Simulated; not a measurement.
# Sb2P2O10, a composed functional: a self-consistent calculation at fixed positions

Program: an electronic-structure code (development build), plane waves with its own PAW datasets. The cell is disordered. It was generated, and needn't be a real material. It carries a charge of -1 e.

## Input

Lengths are in Å, energies in eV and positions fractional. Keys for the starting density, mixing and convergence are left out.

```yaml
crystal:
  lattice:
    - [6.144691, -0.145344, 0.139518]
    - [-0.99721, 5.000818, 0.291137]
    - [0.65487, -0.225814, 6.147954]
  atoms:
    - { symbol: Sb, position: [0.031921, 0.972496, 0.813829] }
    - { symbol: Sb, position: [0.403875, 0.552378, 0.351314] }
    - { symbol: P, position: [0.633219, 0.17032, 0.710084] }
    - { symbol: P, position: [0.954435, 0.647846, 0.35489] }
    - { symbol: O, position: [0.310561, 0.650548, 0.762817] }
    - { symbol: O, position: [0.75793, 0.889463, 0.16525] }
    - { symbol: O, position: [0.574503, 0.682578, 0.93836] }
    - { symbol: O, position: [0.106952, 0.373744, 0.082648] }
    - { symbol: O, position: [0.97451, 0.4563, 0.789982] }
    - { symbol: O, position: [0.559683, 0.12665, 0.28126] }
    - { symbol: O, position: [0.954152, 0.193983, 0.438147] }
    - { symbol: O, position: [0.74791, 0.431873, 0.072318] }
    - { symbol: O, position: [0.380105, 0.96846, 0.023279] }
    - { symbol: O, position: [0.236089, 0.030766, 0.420244] }
kpoints:
  mp_grid: { grid: [3, 4, 3], shift: [0.0, 0.0, 0.5] }
magnetization:
  spin_polarized: false
scf:
  occupations: { method: fermi_dirac }
  lower_state_search: "off"
hamiltonian:
  pseudopotentials: { kind: paw }
  xc: { exchange: slater, correlation: vwn5 }
total_charge: -1
basis:
  ecutwfc: 420
```

## Result

- Free energy: -19632.8267 eV per cell, -1402.3448 eV per atom (its zero depends on the PAW datasets)
- Energy extrapolated to zero smearing: -19632.6458 eV per cell
- Valence electrons: 101
- k-points at the start of the run: 19
- Spin: not polarised

Electrons near each atom are the smooth valence density's integral over a sphere (radii in Å: Sb 1.40, P 1.39, O 0.95). The spheres may overlap, only waves up to 11 Å⁻¹ are summed, and the values aren't ionic charges.

| Atom | Electrons |
|---|---|
| Sb 1 | 12.65 |
| Sb 2 | 12.65 |
| P 3 | 3.76 |
| P 4 | 3.83 |
| O 5 | 5.29 |
| O 6 | 5.32 |
| O 7 | 5.21 |
| O 8 | 5.28 |
| O 9 | 5.31 |
| O 10 | 5.23 |
| O 11 | 5.31 |
| O 12 | 5.25 |
| O 13 | 5.26 |
| O 14 | 5.33 |

Long-wave Fourier components of the smooth valence density, as the integral over the cell of the density times exp(-iG·r), in electrons:

| h k l | d, Å | Re | Im |
|---|---|---|---|
| 0 0 1 | 6.132 | 8.26 | -5.86 |
| 1 0 0 | 5.949 | 2.70 | -5.81 |
| 0 1 0 | 4.984 | 1.17 | 1.82 |
| 1 0 1 | 4.584 | 4.29 | 23.3 |
| 1 -1 0 | 4.313 | 2.80 | 9.38 |
| 1 0 -1 | 4.013 | -2.14 | -7.75 |
| 0 1 1 | 3.924 | -4.83 | 10.5 |
| 0 1 -1 | 3.813 | 5.49 | 1.01 |
| 1 -1 1 | 3.651 | 1.82 | -3.16 |
| 1 1 0 | 3.465 | 10.5 | -8.98 |
| 1 -1 -1 | 3.416 | -5.60 | -0.94 |
| 1 1 1 | 3.151 | -4.79 | 1.83 |
| 0 0 2 | 3.066 | -7.18 | 17.5 |
| 2 0 0 | 2.974 | 10.7 | 4.08 |

This state isn't known to be the ground state.
